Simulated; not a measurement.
# B, PBE: a self-consistent calculation at fixed positions

Program: an electronic-structure code (development build), plane waves with its own PAW datasets. The system is an isolated atom, molecule or cluster in a periodic box.

## Input

Lengths are in Å, energies in eV and positions fractional. Keys for the starting density, mixing and convergence are left out.

```yaml
crystal:
  lattice:
    - [7.417956, 0.0, 0.0]
    - [0.0, 7.930933, 0.0]
    - [0.0, 0.0, 9.543851]
  atoms:
    - { symbol: B, position: [0.566799, 0.772506, 0.303309] }
kpoints:
  mp_grid: { grid: [1, 1, 1], shift: [0.0, 0.0, 0.0] }
magnetization:
  spin_polarized: false
scf:
  occupations: { method: fermi_dirac }
  lower_state_search: "off"
hamiltonian:
  pseudopotentials: { kind: paw }
  xc: pbe
basis:
  ecutwfc: 420
```

## Result

- Free energy: -149.4761 eV per cell, -149.4761 eV per atom (its zero depends on the PAW datasets)
- Energy extrapolated to zero smearing: -149.3410 eV per cell
- Valence electrons: 3
- k-points at the start of the run: 1
- Spin: not polarised

Electrons near each atom are the smooth valence density's integral over a sphere (radii in Å: B 1.15). The spheres may overlap, only waves up to 11 Å⁻¹ are summed, and the values aren't ionic charges.

| Atom | Electrons |
|---|---|
| B 1 | 1.88 |

Long-wave Fourier components of the smooth valence density, as its integral over the cell times exp(-iG·r), in electrons:

| h k l | d, Å | Re | Im |
|---|---|---|---|
| 0 0 1 | 9.544 | -0.89 | -2.54 |
| 0 1 0 | 7.931 | 0.36 | 2.55 |
| 1 0 0 | 7.418 | -2.31 | 1.03 |
| 0 1 1 | 6.100 | 2.07 | -1.07 |
| 0 1 -1 | 6.100 | -2.28 | -0.45 |
| 1 0 1 | 5.857 | 1.57 | 1.66 |
| 1 0 -1 | 5.857 | -0.19 | -2.28 |
| 1 1 0 | 5.418 | -1.17 | -1.85 |
| 1 -1 0 | 5.418 | 0.60 | 2.11 |
| 0 0 2 | 4.772 | -1.56 | 1.24 |
| 1 1 1 | 4.711 | -1.24 | 1.55 |
| 1 1 -1 | 4.711 | 1.94 | -0.45 |
| 1 -1 1 | 4.711 | 1.62 | -1.14 |
| 1 -1 -1 | 4.711 | -1.98 | -0.11 |

This state isn't known to be the ground state.
